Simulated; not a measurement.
# O8V4, PBE +U: a self-consistent calculation at fixed positions

Program: an electronic-structure code (development build), plane waves with its own PAW datasets. The cell is strained, with displaced atoms. It was generated, and needn't be a real material.

## Input

Lengths are in Å, energies in eV and positions fractional. Keys for the starting density, mixing and convergence are left out.

```yaml
crystal:
  lattice:
    - [4.54725655, 2.90039794, 0.02259371]
    - [4.50387869, -2.83203059, 0.02519009]
    - [-0.00019486, 0.00222037, -4.52477845]
  atoms:
    - { symbol: O, position: [0.12048006, 0.12250029, 0.22314088] }
    - { symbol: O, position: [0.87685476, 0.87808313, 0.77581117] }
    - { symbol: V, position: [0.26581922, 0.73535508, 0.00178067] }
    - { symbol: V, position: [0.73227286, 0.26389401, 0.99735527] }
    - { symbol: V, position: [0.23780281, 0.24480852, 0.49464111] }
    - { symbol: V, position: [0.76435764, 0.75976055, 0.5072406] }
    - { symbol: O, position: [0.37053976, 0.89874184, 0.69279449] }
    - { symbol: O, position: [0.09695701, 0.62999847, 0.30499634] }
    - { symbol: O, position: [0.62845019, 0.09889839, 0.30440695] }
    - { symbol: O, position: [0.9006141, 0.37285598, 0.69480369] }
    - { symbol: O, position: [0.60868717, 0.60895149, 0.20502477] }
    - { symbol: O, position: [0.39264646, 0.3906955, 0.7980353] }
kpoints:
  mp_grid: { grid: [4, 4, 4], shift: [0.5, 0.0, 0.0] }
magnetization:
  spin_polarized: false
scf:
  occupations: { method: fermi_dirac }
  lower_state_search: "off"
hamiltonian:
  pseudopotentials: { kind: paw }
  xc: pbe
  hubbard:
    projectors: all-electron-ortho-atomic
    sites: [{ species: V, l: d, u_eff: 6.52 }]
basis:
  ecutwfc: 420
```

## Result

- Free energy: -16169.3238 eV per cell, -1347.4436 eV per atom (its zero depends on the PAW datasets)
- Energy extrapolated to zero smearing: -16169.2450 eV per cell
- Valence electrons: 100
- k-points at the start of the run: 32
- Spin: not polarised

Electrons near each atom are the smooth valence density's integral over a sphere (radii in Å: O 0.95, V 1.40). The spheres may overlap, only waves up to 11 Å⁻¹ are summed, and the values aren't ionic charges.

| Atom | Electrons |
|---|---|
| O 1 | 5.84 |
| O 2 | 5.89 |
| V 3 | 13.23 |
| V 4 | 13.25 |
| V 5 | 13.88 |
| V 6 | 14.08 |
| O 7 | 5.79 |
| O 8 | 5.81 |
| O 9 | 5.80 |
| O 10 | 5.80 |
| O 11 | 5.81 |
| O 12 | 5.83 |

Eigenvalues of the Hubbard occupation matrices (for one spin):

- V 3 3d: 0.12 0.13 0.21 0.28 0.87
- V 4 3d: 0.12 0.13 0.21 0.28 0.87
- V 5 3d: 0.26 0.27 0.27 0.33 0.41
- V 6 3d: 0.24 0.27 0.28 0.34 0.41

Long-wave Fourier components of the smooth valence density, as its integral over the cell times exp(-iG·r), in electrons:

| h k l | d, Å | Re | Im |
|---|---|---|---|
| 1 0 0 | 4.876 | 0.18 | 0.11 |
| 0 1 0 | 4.810 | -0.29 | 0.09 |
| 1 1 0 | 4.525 | 0.00 | 0.55 |
| 0 0 1 | 4.525 | -2.23 | 0.10 |
| 1 0 -1 | 3.320 | -4.42 | 0.03 |
| 1 0 1 | 3.313 | -5.04 | -0.07 |
| 0 1 -1 | 3.302 | -3.93 | -0.09 |
| 0 1 1 | 3.289 | -3.72 | -0.22 |
| 1 1 -1 | 3.208 | 36.0 | -0.07 |
| 1 1 1 | 3.191 | 34.1 | -0.08 |
| 1 -1 0 | 2.866 | 0.46 | 0.00 |
| 2 1 0 | 2.686 | -8.28 | -0.10 |
| 1 2 0 | 2.653 | -6.61 | 0.16 |
| 2 0 0 | 2.438 | -23.0 | 0.05 |

A later search on this cell and these settings reached a lower state, so the state above isn't the ground state.
